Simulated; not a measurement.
# HSnSrGa, r2SCAN: a self-consistent calculation at fixed positions

Program: an electronic-structure code (development build), plane waves with its own PAW datasets. The cell is a known structure type with other elements put in, then strained and with its atoms displaced. It was generated, and needn't be a real material.

## Input

Lengths are in Å, energies in eV and positions fractional. Keys for the starting density, mixing and convergence are left out.

```yaml
crystal:
  lattice:
    - [2.07143, 3.742928, 0.015701]
    - [-2.178512, 3.804752, -0.01211]
    - [0.032852, 0.002449, 5.085355]
  atoms:
    - { symbol: H, position: [0.686338, 0.657872, 0.948413] }
    - { symbol: Sn, position: [0.333671, 0.310235, 0.450343] }
    - { symbol: Sr, position: [0.925409, 0.067455, 0.021729] }
    - { symbol: Ga, position: [0.590273, 0.735185, 0.534383] }
kpoints:
  mp_grid: { grid: [5, 5, 4], shift: [0.0, 0.0, 0.0] }
magnetization:
  spin_polarized: false
scf:
  occupations: { method: tetrahedron }
  lower_state_search: "off"
hamiltonian:
  pseudopotentials: { kind: paw }
  xc: r2scan
basis:
  ecutwfc: 500
```

## Result

- Free energy: -13400.6408 eV per cell, -3350.1602 eV per atom (its zero depends on the PAW datasets)
- Valence electrons: 38
- k-points at the start of the run: 51
- Spin: not polarised

Electrons near each atom are the smooth valence density's integral over a sphere (radii in Å: H 0.66, Sn 1.40, Sr 1.40, Ga 1.40). The spheres may overlap, only waves up to 11 Å⁻¹ are summed, and the values aren't ionic charges.

| Atom | Electrons |
|---|---|
| H 1 | 0.64 |
| Sn 2 | 12.66 |
| Sr 3 | 8.06 |
| Ga 4 | 12.33 |

Long-wave Fourier components of the smooth valence density, as its integral over the cell times exp(-iG·r), in electrons:

| h k l | d, Å | Re | Im |
|---|---|---|---|
| 0 0 1 | 5.085 | -13.7 | -1.80 |
| 1 1 0 | 3.773 | -5.40 | -1.79 |
| 0 1 0 | 3.748 | 0.21 | -0.67 |
| 1 0 0 | 3.657 | -8.56 | 0.44 |
| 0 1 -1 | 3.033 | 12.4 | -2.92 |
| 1 1 1 | 3.032 | 17.2 | 1.29 |
| 1 1 -1 | 3.028 | 9.15 | 1.43 |
| 0 1 1 | 3.002 | 2.71 | -2.80 |
| 1 0 1 | 2.986 | 12.0 | 3.67 |
| 1 0 -1 | 2.953 | 18.1 | 5.60 |
| 0 0 2 | 2.542 | 17.2 | -0.01 |
| 1 2 0 | 2.192 | 15.6 | -2.14 |
| 2 1 0 | 2.138 | 14.7 | 5.68 |
| 1 -1 0 | 2.124 | 12.1 | 6.82 |

This state isn't known to be the ground state.
